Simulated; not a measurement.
# Cu5Sr, r2SCAN: a self-consistent calculation at fixed positions

Program: an electronic-structure code (development build), plane waves with its own PAW datasets. The cell is strained, with displaced atoms. It was generated, and needn't be a real material.

## Input

Lengths are in Å, energies in eV and positions fractional. Keys for the starting density, mixing and convergence are left out.

```yaml
crystal:
  lattice:
    - [5.260075, -0.021641, -0.009308]
    - [-2.64878, 4.58727, 0.003666]
    - [-0.00718, -0.00088, 4.053052]
  atoms:
    - { symbol: Cu, position: [0.30387, 0.590732, 0.03651] }
    - { symbol: Cu, position: [0.688969, 0.367906, 0.032468] }
    - { symbol: Sr, position: [0.036915, 0.051623, 0.976039] }
    - { symbol: Cu, position: [0.484306, 0.974968, 0.530191] }
    - { symbol: Cu, position: [0.53954, 0.469562, 0.458738] }
    - { symbol: Cu, position: [0.995494, 0.498935, 0.49548] }
kpoints:
  mp_grid: { grid: [4, 4, 5], shift: [0.0, 0.5, 0.0] }
magnetization:
  spin_polarized: false
scf:
  occupations: { method: fermi_dirac }
  lower_state_search: "off"
hamiltonian:
  pseudopotentials: { kind: paw }
  xc: r2scan
basis:
  ecutwfc: 500
```

## Result

- Free energy: -36710.2629 eV per cell, -6118.3772 eV per atom (its zero depends on the PAW datasets)
- Energy extrapolated to zero smearing: -36710.2166 eV per cell
- Valence electrons: 105
- k-points at the start of the run: 40
- Spin: not polarised

Electrons near each atom are the smooth valence density's integral over a sphere (radii in Å: Cu 1.40, Sr 1.40). The spheres may overlap, only waves up to 11 Å⁻¹ are summed, and the values aren't ionic charges.

| Atom | Electrons |
|---|---|
| Cu 1 | 18.69 |
| Cu 2 | 18.92 |
| Sr 3 | 8.18 |
| Cu 4 | 18.50 |
| Cu 5 | 18.95 |
| Cu 6 | 18.74 |

Long-wave Fourier components of the smooth valence density, as the integral over the cell of the density times exp(-iG·r), in electrons:

| h k l | d, Å | Re | Im |
|---|---|---|---|
| 1 -1 0 | 4.577 | -22.8 | -4.72 |
| 0 1 0 | 4.576 | -35.8 | -6.19 |
| 1 0 0 | 4.544 | -21.5 | 1.11 |
| 0 0 1 | 4.053 | -10.0 | -7.66 |
| 1 -1 -1 | 3.039 | 12.7 | 9.92 |
| 0 1 -1 | 3.035 | -1.65 | -16.2 |
| 0 1 1 | 3.034 | -4.32 | 8.54 |
| 1 -1 1 | 3.030 | 10.1 | 3.86 |
| 1 0 -1 | 3.030 | 6.87 | -7.07 |
| 1 0 1 | 3.020 | 8.81 | -0.30 |
| 1 -2 0 | 2.648 | 15.7 | 7.19 |
| 2 -1 0 | 2.630 | 20.5 | 5.68 |
| 1 1 0 | 2.630 | 13.6 | -3.07 |
| 2 -2 0 | 2.288 | 16.9 | -5.83 |

This state isn't known to be the ground state.
